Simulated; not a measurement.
# LuCu, a composed functional: a self-consistent calculation at fixed positions

Program: an electronic-structure code (development build), plane waves with its own PAW datasets. The cell is a known structure type with other elements put in, at an estimated volume. It was generated, and needn't be a real material.

## Input

Lengths are in Å, energies in eV and positions fractional. Keys for the starting density, mixing and convergence are left out.

```yaml
crystal:
  lattice:
    - [3.476453, 0.0, 0.0]
    - [0.0, 3.476453, 0.0]
    - [0.0, 0.0, 3.476453]
  atoms:
    - { symbol: Lu, position: [0.0, 0.0, 0.0] }
    - { symbol: Cu, position: [0.5, 0.5, 0.5] }
kpoints:
  mp_grid: { grid: [3, 3, 3], shift: [0, 0, 0] }
magnetization:
  spin_polarized: false
scf:
  occupations: { method: fermi_dirac }
hamiltonian:
  pseudopotentials: { kind: paw }
  xc:
    exchange: pbe
    correlation: pbe
    exx: { coeff: 0.243, omega: 0.103 }
basis:
  ecutwfc: 420
```

## Result

The hybrid ran on the mesh above. Its free energy and density were then corrected to a 5×5×5 mesh, by adding the change that a PBE run showed between the two meshes.

- Free energy: -21356.7891 eV per cell, -10678.3945 eV per atom (its zero depends on the PAW datasets)
- Valence electrons: 44
- k-points at the start of the run: 4
- Spin: not polarised

Electrons near each atom are the smooth valence density's integral over a sphere (radii in Å: Lu 1.40, Cu 1.40). The spheres may overlap, only waves up to 11 Å⁻¹ are summed, and the values aren't ionic charges.

| Atom | Electrons |
|---|---|
| Lu 1 | 22.71 |
| Cu 2 | 18.48 |

Long-wave Fourier components of the smooth valence density, as its integral over the cell times exp(-iG·r), in electrons:

| h k l | d, Å | Re | Im |
|---|---|---|---|
| 0 0 1 | 3.477 | 2.95 | 0.00 |
| 0 1 0 | 3.477 | 2.95 | 0.00 |
| 1 0 0 | 3.477 | 2.95 | 0.00 |
| 0 1 1 | 2.458 | 28.2 | 0.00 |
| 0 1 -1 | 2.458 | 28.2 | 0.00 |
| 1 0 1 | 2.458 | 28.2 | 0.00 |
| 1 0 -1 | 2.458 | 28.2 | 0.00 |
| 1 1 0 | 2.458 | 28.2 | 0.00 |
| 1 -1 0 | 2.458 | 28.2 | 0.00 |
| 1 1 1 | 2.007 | 1.32 | 0.00 |
| 1 1 -1 | 2.007 | 1.32 | 0.00 |
| 1 -1 1 | 2.007 | 1.32 | 0.00 |
| 1 -1 -1 | 2.007 | 1.32 | 0.00 |
| 0 0 2 | 1.738 | 20.8 | 0.00 |

A later search on this cell and these settings reached a state 4.1 meV per atom lower, so the state above isn't the ground state.
